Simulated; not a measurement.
# Au3K2, PBE: a self-consistent calculation at fixed positions

Program: an electronic-structure code (development build), plane waves with its own PAW datasets. The cell matches entry 7209415 of the Crystallography Open Database, at 1.034 times its volume per atom.

## Input

Lengths are in Å, energies in eV and positions fractional. Keys for the starting density, mixing and convergence are left out.

```yaml
crystal:
  lattice:
    - [0.0, 5.607565, 0.0]
    - [4.92965, 0.0, 0.0]
    - [2.464825, 2.803783, -5.058073]
  atoms:
    - { symbol: Au, position: [0.0, 0.0, 0.0] }
    - { symbol: Au, position: [0.2536, 0.5, 0.0] }
    - { symbol: Au, position: [0.7464, 0.5, 0.0] }
    - { symbol: K, position: [0.697, 0.197, 0.606] }
    - { symbol: K, position: [0.303, 0.803, 0.394] }
kpoints:
  mp_grid: { grid: [4, 4, 4], shift: [0.0, 0.0, 0.5] }
magnetization:
  spin_polarized: false
scf:
  occupations: { method: gaussian, width: 0.0798 }
  lower_state_search: "off"
hamiltonian:
  pseudopotentials: { kind: paw }
  xc: pbe
basis:
  ecutwfc: 420
```

## Result

- Free energy: -42525.2557 eV per cell, -8505.0511 eV per atom (its zero depends on the PAW datasets)
- Energy extrapolated to zero smearing: -42525.2553 eV per cell
- Valence electrons: 75
- k-points at the start of the run: 17
- Spin: not polarised

Electrons near each atom are the smooth valence density's integral over a sphere (radii in Å: Au 1.40, K 1.40). The spheres may overlap, only waves up to 11 Å⁻¹ are summed, and the values aren't ionic charges.

| Atom | Electrons |
|---|---|
| Au 1 | 17.78 |
| Au 2 | 17.80 |
| Au 3 | 17.80 |
| K 4 | 7.85 |
| K 5 | 7.85 |

Long-wave Fourier components of the smooth valence density, as its integral over the cell times exp(-iG·r), in electrons:

| h k l | d, Å | Re | Im |
|---|---|---|---|
| 0 0 1 | 5.058 | 36.9 | 0.00 |
| 1 0 0 | 4.904 | 10.5 | 0.00 |
| 1 0 1 | 4.904 | 10.5 | 0.00 |
| 0 1 0 | 4.431 | -10.8 | 0.00 |
| 0 1 1 | 4.431 | -10.8 | 0.00 |
| 1 1 1 | 3.702 | 2.50 | 0.00 |
| 1 -1 0 | 3.702 | 2.50 | 0.00 |
| 1 1 0 | 2.988 | 20.2 | 0.00 |
| 1 1 2 | 2.988 | 20.2 | 0.00 |
| 1 -1 1 | 2.988 | 20.2 | 0.00 |
| 1 -1 -1 | 2.988 | 20.2 | 0.00 |
| 1 0 2 | 2.890 | 18.9 | 0.00 |
| 1 0 -1 | 2.890 | 18.9 | 0.00 |
| 2 0 1 | 2.804 | -1.43 | 0.00 |

This state isn't known to be the ground state.
